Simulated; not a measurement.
# O8H4B4, PBE: a self-consistent calculation at fixed positions

Program: an electronic-structure code (development build), plane waves with its own PAW datasets. The cell is a known structure type with other elements put in, then strained and with its atoms displaced. It was generated, and needn't be a real material.

## Input

Lengths are in Å, energies in eV and positions fractional. Keys for the starting density, mixing and convergence are left out.

```yaml
crystal:
  lattice:
    - [4.076054, -0.052626, 0.027284]
    - [-0.113956, 8.696084, -0.016145]
    - [0.017919, -0.004897, 2.699663]
  atoms:
    - { symbol: O, position: [0.699454, 0.192059, 0.220263] }
    - { symbol: O, position: [0.28595, 0.804232, 0.755697] }
    - { symbol: O, position: [0.216701, 0.308499, 0.776587] }
    - { symbol: O, position: [0.804797, 0.699044, 0.251537] }
    - { symbol: H, position: [0.387393, 0.091159, 0.267458] }
    - { symbol: H, position: [0.578889, 0.910626, 0.760522] }
    - { symbol: H, position: [0.882542, 0.421656, 0.74458] }
    - { symbol: H, position: [0.092827, 0.583985, 0.248837] }
    - { symbol: B, position: [0.038378, 0.857606, 0.248717] }
    - { symbol: B, position: [0.938896, 0.150222, 0.729036] }
    - { symbol: B, position: [0.556508, 0.632624, 0.737775] }
    - { symbol: B, position: [0.452852, 0.363191, 0.268561] }
    - { symbol: O, position: [0.211695, 0.056845, 0.292986] }
    - { symbol: O, position: [0.793516, 0.952154, 0.761837] }
    - { symbol: O, position: [0.688681, 0.44481, 0.745577] }
    - { symbol: O, position: [0.31386, 0.55271, 0.240409] }
kpoints:
  mp_grid: { grid: [5, 2, 7], shift: [0.5, 0.5, 0.5] }
magnetization:
  spin_polarized: false
scf:
  occupations: { method: fermi_dirac }
  lower_state_search: "off"
hamiltonian:
  pseudopotentials: { kind: paw }
  xc: pbe
basis:
  ecutwfc: 420
```

## Result

- Free energy: -5219.7878 eV per cell, -326.2367 eV per atom (its zero depends on the PAW datasets)
- Energy extrapolated to zero smearing: -5219.7878 eV per cell
- Valence electrons: 64
- k-points at the start of the run: 35
- Spin: not polarised

Electrons near each atom are the smooth valence density's integral over a sphere (radii in Å: O 0.95, H 0.66, B 1.15). The spheres may overlap, only waves up to 11 Å⁻¹ are summed, and the values aren't ionic charges.

| Atom | Electrons |
|---|---|
| O 1 | 5.76 |
| O 2 | 5.73 |
| O 3 | 5.76 |
| O 4 | 5.77 |
| H 5 | 1.78 |
| H 6 | 1.19 |
| H 7 | 1.55 |
| H 8 | 1.14 |
| B 9 | 2.95 |
| B 10 | 2.92 |
| B 11 | 2.91 |
| B 12 | 3.07 |
| O 13 | 6.10 |
| O 14 | 5.94 |
| O 15 | 6.11 |
| O 16 | 5.98 |

Long-wave Fourier components of the smooth valence density, as its integral over the cell times exp(-iG·r), in electrons:

| h k l | d, Å | Re | Im |
|---|---|---|---|
| 0 1 0 | 8.694 | -0.11 | -0.36 |
| 0 2 0 | 4.347 | 0.21 | -0.15 |
| 1 0 0 | 4.075 | -1.32 | -0.15 |
| 1 -1 0 | 3.727 | 6.09 | -0.85 |
| 1 1 0 | 3.653 | 5.86 | 1.28 |
| 1 -2 0 | 3.012 | -1.95 | 0.28 |
| 1 2 0 | 2.935 | -0.42 | 0.18 |
| 0 3 0 | 2.898 | -0.22 | -1.18 |
| 0 0 1 | 2.700 | 0.57 | 0.14 |
| 0 1 -1 | 2.580 | -0.88 | -0.33 |
| 0 1 1 | 2.576 | -0.58 | -0.61 |
| 1 -3 0 | 2.391 | 4.06 | 0.51 |
| 1 3 0 | 2.333 | 3.72 | -0.34 |
| 0 2 -1 | 2.297 | 15.7 | 0.38 |

This state isn't known to be the ground state.
